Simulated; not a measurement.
# Cu2Eu2O4, PBE: a self-consistent calculation at fixed positions

Program: an electronic-structure code (development build), plane waves with its own PAW datasets. The cell is a slab in vacuum. It was generated, and needn't be a real material.

## Input

Lengths are in Å, energies in eV and positions fractional. Keys for the starting density, mixing and convergence are left out.

```yaml
crystal:
  lattice:
    - [6.065776, 0.0, 0.0]
    - [-1.070335, 3.336732, 0.0]
    - [0.0, 0.0, 17.887774]
  atoms:
    - { symbol: Cu, position: [0.988986, 0.126717, 0.051618] }
    - { symbol: Cu, position: [0.915398, 0.612024, 0.220567] }
    - { symbol: Eu, position: [0.453256, 0.837528, 0.139278] }
    - { symbol: Eu, position: [0.361069, 0.332224, 0.296052] }
    - { symbol: O, position: [0.299008, 0.284264, 0.069893] }
    - { symbol: O, position: [0.222018, 0.774021, 0.237637] }
    - { symbol: O, position: [0.658079, 0.014256, 0.027372] }
    - { symbol: O, position: [0.594295, 0.430528, 0.208617] }
kpoints:
  mp_grid: { grid: [3, 5, 1], shift: [0.5, 0.0, 0.0] }
magnetization:
  spin_polarized: false
scf:
  occupations: { method: fermi_dirac }
  lower_state_search: "off"
hamiltonian:
  pseudopotentials: { kind: paw }
  xc: pbe
basis:
  ecutwfc: 420
```

## Result

- Free energy: -33041.5148 eV per cell, -4130.1894 eV per atom (its zero depends on the PAW datasets)
- Energy extrapolated to zero smearing: -33040.7744 eV per cell
- Valence electrons: 96
- k-points at the start of the run: 8
- Spin: not polarised

Electrons near each atom are the smooth valence density's integral over a sphere (radii in Å: Cu 1.40, Eu 1.40, O 0.95). The spheres may overlap, only waves up to 11 Å⁻¹ are summed, and the values aren't ionic charges.

| Atom | Electrons |
|---|---|
| Cu 1 | 18.64 |
| Cu 2 | 18.95 |
| Eu 3 | 14.93 |
| Eu 4 | 15.13 |
| O 5 | 5.59 |
| O 6 | 5.80 |
| O 7 | 5.40 |
| O 8 | 5.77 |

Long-wave Fourier components of the smooth valence density, as its integral over the cell times exp(-iG·r), in electrons:

| h k l | d, Å | Re | Im |
|---|---|---|---|
| 0 0 1 | 17.888 | 40.7 | -68.3 |
| 0 0 2 | 8.944 | -19.9 | -34.8 |
| 0 0 3 | 5.963 | 0.23 | 4.03 |
| 1 0 0 | 5.776 | 1.37 | -7.74 |
| 1 0 1 | 5.497 | -0.81 | 6.56 |
| 1 0 -1 | 5.497 | 15.5 | 0.15 |
| 1 0 2 | 4.852 | 11.9 | 2.44 |
| 1 0 -2 | 4.852 | 4.47 | 9.09 |
| 0 0 4 | 4.472 | 21.0 | -14.4 |
| 1 0 3 | 4.149 | 4.27 | -6.24 |
| 1 0 -3 | 4.149 | 7.20 | -5.85 |
| 0 0 5 | 3.578 | 3.64 | -29.4 |
| 1 0 4 | 3.536 | 4.00 | 3.24 |
| 1 0 -4 | 3.536 | 31.6 | 9.66 |

This state isn't known to be the ground state.
